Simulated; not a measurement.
# EuF3Cs, PBE +U: a self-consistent calculation at fixed positions

Program: an electronic-structure code (development build), plane waves with its own PAW datasets. The cell is a known structure type with other elements put in, at an estimated volume. It was generated, and needn't be a real material.

## Input

Lengths are in Å, energies in eV and positions fractional. Keys for the starting density, mixing and convergence are left out.

```yaml
crystal:
  lattice:
    - [4.93484947, 0.0, 0.0]
    - [0.0, 4.93484947, 0.0]
    - [0.0, 0.0, 4.93484947]
  atoms:
    - { symbol: Eu, position: [0.0, 0.0, 0.0], spin: 7.0 }
    - { symbol: F, position: [0.5, 0.0, 0.0] }
    - { symbol: F, position: [0.0, 0.5, 0.0] }
    - { symbol: F, position: [0.0, 0.0, 0.5] }
    - { symbol: Cs, position: [0.5, 0.5, 0.5] }
kpoints:
  mp_grid: { grid: [4, 4, 4], shift: [0.5, 0.5, 0.5] }
magnetization:
  spin_polarized: true
scf:
  occupations: { method: fermi_dirac }
hamiltonian:
  pseudopotentials: { kind: paw }
  xc: pbe
  hubbard:
    projectors: all-electron-ortho-atomic
    sites: [{ species: Eu, l: f, u_eff: 2.05 }]
basis:
  ecutwfc: 420
```

## Result

- Free energy: -16870.4830 eV per cell, -3374.0966 eV per atom (its zero depends on the PAW datasets)
- Energy extrapolated to zero smearing: -16870.4781 eV per cell
- Valence electrons: 47
- k-points at the start of the run: 4
- Spin: collinear
- Total spin moment of the cell: about 7.0 μB

Electrons near each atom are the smooth valence density's integral over a sphere (radii in Å: Eu 1.40, F 0.96, Cs 1.40). The spheres may overlap, only waves up to 11 Å⁻¹ are summed, and the values aren't ionic charges. The spin moments are the program's own, from other spheres that don't overlap.

| Atom | Electrons | Spin moment, μB |
|---|---|---|
| Eu 1 | 14.86 | 6.74 |
| F 2 | 6.68 | -0.01 |
| F 3 | 6.68 | -0.01 |
| F 4 | 6.68 | -0.01 |
| Cs 5 | 6.67 | 0.00 |

Eigenvalues of the Hubbard occupation matrices (spin up; spin down):

- Eu 1 4f: 0.99 0.99 0.99 0.99 1.00 1.00 1.00; 0.00 0.00 0.00 0.00 0.00 0.00 0.00

Long-wave Fourier components of the smooth valence density, as its integral over the cell times exp(-iG·r), in electrons:

| h k l | d, Å | Re | Im |
|---|---|---|---|
| 0 0 1 | 4.935 | 14.2 | 0.00 |
| 0 1 0 | 4.935 | 14.2 | 0.00 |
| 1 0 0 | 4.935 | 14.2 | 0.00 |
| 0 1 1 | 3.490 | 8.99 | 0.00 |
| 0 1 -1 | 3.490 | 8.99 | 0.00 |
| 1 0 1 | 3.490 | 8.99 | 0.00 |
| 1 0 -1 | 3.490 | 8.99 | 0.00 |
| 1 1 0 | 3.490 | 8.99 | 0.00 |
| 1 -1 0 | 3.490 | 8.99 | 0.00 |
| 1 1 1 | 2.849 | -9.43 | 0.00 |
| 1 1 -1 | 2.849 | -9.43 | 0.00 |
| 1 -1 1 | 2.849 | -9.43 | 0.00 |
| 1 -1 -1 | 2.849 | -9.43 | 0.00 |
| 0 0 2 | 2.467 | 24.6 | 0.00 |

This state isn't known to be the ground state.
